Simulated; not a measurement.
# Ti2Cl2O2HAgY3, r2SCAN: a self-consistent calculation at fixed positions

Program: an electronic-structure code (development build), plane waves with its own PAW datasets. The cell is a stack of two films. It was generated, and needn't be a real material.

## Input

Lengths are in Å, energies in eV and positions fractional. Keys for the starting density, mixing and convergence are left out.

```yaml
crystal:
  lattice:
    - [4.000642, -0.002374, 0.0046]
    - [0.002496, -4.235521, -0.012392]
    - [0.014312, 0.036664, 12.736629]
  atoms:
    - { symbol: Ti, position: [0.31285, 0.085666, 0.166892], spin: 1.0 }
    - { symbol: Ti, position: [0.767358, 0.55427, 0.059399], spin: 1.0 }
    - { symbol: Cl, position: [0.806347, 0.008435, 0.240308] }
    - { symbol: Cl, position: [0.286487, 0.53975, 0.431964] }
    - { symbol: O, position: [0.734974, 0.054916, 0.076573] }
    - { symbol: O, position: [0.310589, 0.602288, 0.142954] }
    - { symbol: H, position: [0.054556, 0.749112, 0.872646] }
    - { symbol: Ag, position: [0.561842, 0.271074, 0.635778] }
    - { symbol: "Y", position: [0.531159, 0.734659, 0.874173] }
    - { symbol: "Y", position: [0.054911, 0.776487, 0.63524] }
    - { symbol: "Y", position: [0.027172, 0.216221, 0.884564] }
kpoints:
  mp_grid: { grid: [5, 4, 2], shift: [0.5, 0.5, 0.5] }
magnetization:
  spin_polarized: true
scf:
  occupations: { method: fermi_dirac, width: 0.0585 }
hamiltonian:
  pseudopotentials: { kind: paw }
  xc: r2scan
basis:
  ecutwfc: 500
```

## Result

- Free energy: -27515.3865 eV per cell, -2501.3988 eV per atom (its zero depends on the PAW datasets)
- Energy extrapolated to zero smearing: -27515.3608 eV per cell
- Valence electrons: 103
- k-points at the start of the run: 20
- Spin: collinear
- Total spin moment of the cell: about 2.4 μB

Electrons near each atom are the smooth valence density's integral over a sphere (radii in Å: Ti 1.40, Cl 1.28, O 0.95, H 0.66, Ag 1.40, Y 1.40). The spheres may overlap, only waves up to 11 Å⁻¹ are summed, and the values aren't ionic charges. The spin moments are the program's own, from other spheres that don't overlap.

| Atom | Electrons | Spin moment, μB |
|---|---|---|
| Ti 1 | 11.22 | 0.75 |
| Ti 2 | 11.00 | 0.80 |
| Cl 3 | 6.50 | 0.00 |
| Cl 4 | 6.12 | 0.00 |
| O 5 | 5.73 | -0.02 |
| O 6 | 5.67 | -0.02 |
| H 7 | 0.78 | 0.00 |
| Ag 8 | 18.11 | -0.01 |
| Y 9 | 9.34 | 0.05 |
| Y 10 | 8.77 | -0.08 |
| Y 11 | 9.23 | 0.04 |

Long-wave Fourier components of the smooth valence density, as its integral over the cell times exp(-iG·r), in electrons:

| h k l | d, Å | Re | Im |
|---|---|---|---|
| 0 0 1 | 12.736 | 16.5 | 5.68 |
| 0 0 2 | 6.368 | -0.10 | -29.0 |
| 0 0 3 | 4.245 | -2.46 | 8.42 |
| 0 1 0 | 4.236 | -0.14 | -6.36 |
| 0 1 -1 | 4.026 | -0.76 | 10.9 |
| 0 1 1 | 4.012 | 7.57 | 0.00 |
| 1 0 0 | 4.001 | -10.9 | 4.17 |
| 1 0 1 | 3.819 | -0.76 | 5.34 |
| 1 0 -1 | 3.814 | 9.39 | 9.95 |
| 0 1 -2 | 3.536 | -2.68 | 6.60 |
| 0 1 2 | 3.517 | -22.2 | 0.67 |
| 1 0 2 | 3.391 | 7.25 | 17.3 |
| 1 0 -2 | 3.384 | -3.28 | -4.91 |
| 0 0 4 | 3.184 | -35.8 | 8.02 |

This state isn't known to be the ground state.
